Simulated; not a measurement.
# Tl2Ga2Se4Zn, r2SCAN: a self-consistent calculation at fixed positions

Program: an electronic-structure code (development build), plane waves with its own PAW datasets. The cell is a crystal's, with a point defect. It was generated, and needn't be a real material.

## Input

Lengths are in Å, energies in eV and positions fractional. Keys for the starting density, mixing and convergence are left out.

```yaml
crystal:
  lattice:
    - [0.133701, 0.053394, 6.667437]
    - [4.184359, -4.10534, 3.384109]
    - [4.194256, 4.248938, -3.216321]
  atoms:
    - { symbol: Tl, position: [0.235096, 0.028142, 0.997883] }
    - { symbol: Tl, position: [0.823142, 0.95431, 0.01923] }
    - { symbol: Ga, position: [0.778757, 0.478997, 0.549392] }
    - { symbol: Ga, position: [0.293803, 0.473531, 0.517871] }
    - { symbol: Se, position: [0.71289, 0.461387, 0.84852] }
    - { symbol: Se, position: [0.148827, 0.205576, 0.478831] }
    - { symbol: Se, position: [0.399002, 0.492226, 0.255787] }
    - { symbol: Se, position: [0.882518, 0.857347, 0.499529] }
    - { symbol: Zn, position: [0.980762, 0.648361, 0.829195] }
kpoints:
  mp_grid: { grid: [4, 3, 3], shift: [0.5, 0.0, 0.0] }
magnetization:
  spin_polarized: false
scf:
  occupations: { method: fermi_dirac }
  lower_state_search: "off"
hamiltonian:
  pseudopotentials: { kind: paw }
  xc: r2scan
total_charge: 1
basis:
  ecutwfc: 500
```

## Result

- Free energy: -55744.5951 eV per cell, -6193.8439 eV per atom (its zero depends on the PAW datasets)
- Energy extrapolated to zero smearing: -55744.5447 eV per cell
- Valence electrons: 127
- k-points at the start of the run: 18
- Spin: not polarised

Electrons near each atom are the smooth valence density's integral over a sphere (radii in Å: Tl 1.40, Ga 1.40, Se 1.40, Zn 1.40). The spheres may overlap, only waves up to 11 Å⁻¹ are summed, and the values aren't ionic charges.

| Atom | Electrons |
|---|---|
| Tl 1 | 11.13 |
| Tl 2 | 11.30 |
| Ga 3 | 12.28 |
| Ga 4 | 12.09 |
| Se 5 | 15.02 |
| Se 6 | 14.98 |
| Se 7 | 15.12 |
| Se 8 | 14.86 |
| Zn 9 | 11.59 |

Long-wave Fourier components of the smooth valence density, as its integral over the cell times exp(-iG·r), in electrons:

| h k l | d, Å | Re | Im |
|---|---|---|---|
| 0 0 1 | 6.033 | -16.8 | 8.48 |
| 0 1 0 | 5.833 | -23.5 | -0.35 |
| 1 1 0 | 5.317 | 2.17 | 6.61 |
| 1 0 0 | 5.259 | 18.9 | 3.95 |
| 1 1 -1 | 5.183 | -4.90 | 3.50 |
| 1 0 -1 | 5.115 | 14.1 | -6.62 |
| 0 1 -1 | 4.202 | 22.2 | 16.2 |
| 0 1 1 | 4.185 | 10.8 | 0.08 |
| 1 1 1 | 3.362 | 19.6 | -15.5 |
| 1 0 1 | 3.351 | -26.7 | 22.1 |
| 2 1 -1 | 3.331 | 11.3 | -0.91 |
| 1 2 0 | 3.272 | -40.7 | 3.30 |
| 1 1 -2 | 3.261 | -18.2 | -1.93 |
| 1 2 -1 | 3.244 | 19.9 | -11.4 |

This state isn't known to be the ground state.
